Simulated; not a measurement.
# Au2Sc2Cl4, HSE06: a self-consistent calculation at fixed positions

Program: an electronic-structure code (development build), plane waves with its own PAW datasets. The cell is a known structure type with other elements put in, at an estimated volume. It was generated, and needn't be a real material.

## Input

Lengths are in Å, energies in eV and positions fractional. Keys for the starting density, mixing and convergence are left out.

```yaml
crystal:
  lattice:
    - [1.934124, 3.349999, 0.0]
    - [-1.934124, 3.349999, 0.0]
    - [0.0, 0.0, 14.7463]
  atoms:
    - { symbol: Au, position: [0.3333, 0.3334, 0.25] }
    - { symbol: Au, position: [0.6666, 0.6667, 0.75] }
    - { symbol: Sc, position: [0.0, 0.0, 0.0] }
    - { symbol: Sc, position: [0.0, 0.0, 0.5] }
    - { symbol: Cl, position: [0.3333, 0.3334, 0.0808] }
    - { symbol: Cl, position: [0.6666, 0.6667, 0.5808] }
    - { symbol: Cl, position: [0.3333, 0.3334, 0.4192] }
    - { symbol: Cl, position: [0.6667, 0.6667, 0.9192] }
kpoints:
  mp_grid: { grid: [3, 3, 1], shift: [0, 0, 0] }
magnetization:
  spin_polarized: false
scf:
  occupations: { method: fermi_dirac }
hamiltonian:
  pseudopotentials: { kind: paw }
  xc: hse06
basis:
  ecutwfc: 420
```

## Result

The hybrid ran on the mesh above. Its free energy and density were then corrected to a 5×5×2 mesh, by adding the change that a PBE run showed between the two meshes.

- Free energy: -34902.3985 eV per cell, -4362.7998 eV per atom (its zero depends on the PAW datasets)
- Valence electrons: 88
- k-points at the start of the run: 5
- Spin: not polarised

Electrons near each atom are the smooth valence density's integral over a sphere (radii in Å: Au 1.40, Sc 1.40, Cl 1.28). The spheres may overlap, only waves up to 11 Å⁻¹ are summed, and the values aren't ionic charges.

| Atom | Electrons |
|---|---|
| Au 1 | 17.75 |
| Au 2 | 17.75 |
| Sc 3 | 9.60 |
| Sc 4 | 9.60 |
| Cl 5 | 6.39 |
| Cl 6 | 6.39 |
| Cl 7 | 6.39 |
| Cl 8 | 6.39 |

Long-wave Fourier components of the smooth valence density, as its integral over the cell times exp(-iG·r), in electrons:

| h k l | d, Å | Re | Im |
|---|---|---|---|
| 0 0 2 | 7.373 | -2.61 | 0.00 |
| 0 0 4 | 3.687 | 34.9 | 0.00 |
| 0 1 0 | 3.350 | -7.26 | 0.01 |
| 1 0 0 | 3.350 | -7.26 | -0.01 |
| 1 1 0 | 3.350 | -7.26 | 0.00 |
| 0 1 1 | 3.267 | -28.3 | 0.01 |
| 0 1 -1 | 3.267 | 28.3 | -0.01 |
| 1 0 1 | 3.267 | -28.3 | -0.01 |
| 1 0 -1 | 3.267 | 28.3 | 0.01 |
| 1 1 1 | 3.267 | 28.3 | 0.00 |
| 1 1 -1 | 3.267 | -28.3 | 0.00 |
| 0 1 2 | 3.050 | 20.8 | 0.00 |
| 0 1 -2 | 3.050 | 20.8 | 0.00 |
| 1 0 2 | 3.050 | 20.8 | 0.00 |

This state isn't known to be the ground state.
